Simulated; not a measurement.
# I4Ca2, a composed functional: a self-consistent calculation at fixed positions

Program: an electronic-structure code (development build), plane waves with its own PAW datasets. The cell is a known structure type with other elements put in, at an estimated volume. It was generated, and needn't be a real material.

## Input

Lengths are in Å, energies in eV and positions fractional. Keys for the starting density, mixing and convergence are left out.

```yaml
crystal:
  lattice:
    - [-2.737834, 4.125503, 4.792381]
    - [5.475667, 0.0, 0.0]
    - [2.737834, 4.125503, -4.792381]
  atoms:
    - { symbol: I, position: [0.216, 0.165, 0.886] }
    - { symbol: I, position: [0.614, 0.165, 0.284] }
    - { symbol: I, position: [0.784, 0.835, 0.114] }
    - { symbol: I, position: [0.386, 0.835, 0.716] }
    - { symbol: Ca, position: [0.788, 0.538, 0.712] }
    - { symbol: Ca, position: [0.212, 0.462, 0.288] }
kpoints:
  mp_grid: { grid: [2, 2, 2], shift: [0, 0, 0] }
magnetization:
  spin_polarized: false
scf:
  occupations: { method: fermi_dirac }
hamiltonian:
  pseudopotentials: { kind: paw }
  xc: { exchange: pbesol, correlation: pbesol, exx: { coeff: 0.364 } }
basis:
  ecutwfc: 420
```

## Result

The hybrid ran on the mesh above. Its free energy and density were then corrected to a 3×4×3 mesh, by adding the change that a PBEsol run showed between the two meshes.

- Free energy: -33496.5284 eV per cell, -5582.7547 eV per atom (its zero depends on the PAW datasets)
- Valence electrons: 88
- k-points at the start of the run: 5
- Spin: not polarised

Electrons near each atom are the smooth valence density's integral over a sphere (radii in Å: I 1.40, Ca 1.40). The spheres may overlap, only waves up to 11 Å⁻¹ are summed, and the values aren't ionic charges.

| Atom | Electrons |
|---|---|
| I 1 | 15.17 |
| I 2 | 15.17 |
| I 3 | 15.17 |
| I 4 | 15.17 |
| Ca 5 | 8.10 |
| Ca 6 | 8.10 |

Long-wave Fourier components of the smooth valence density, as the integral over the cell of the density times exp(-iG·r), in electrons:

| h k l | d, Å | Re | Im |
|---|---|---|---|
| 0 0 1 | 6.253 | 12.4 | 0.00 |
| 1 0 0 | 6.253 | -12.4 | 0.00 |
| 1 0 -1 | 4.792 | -13.4 | 0.00 |
| 0 1 0 | 4.755 | 13.7 | 0.00 |
| 1 -1 -1 | 4.755 | 13.7 | 0.00 |
| 1 0 1 | 4.125 | 27.4 | 0.00 |
| 1 1 0 | 3.304 | -17.4 | 0.00 |
| 0 1 -1 | 3.304 | 17.4 | 0.00 |
| 1 -1 -2 | 3.304 | 17.4 | 0.00 |
| 2 -1 -1 | 3.304 | -17.4 | 0.00 |
| 0 0 2 | 3.127 | -26.3 | 0.00 |
| 2 0 0 | 3.127 | -26.3 | 0.00 |
| 0 1 2 | 3.116 | 28.1 | 0.00 |
| 1 1 1 | 3.116 | 28.1 | 0.00 |

This state isn't known to be the ground state.
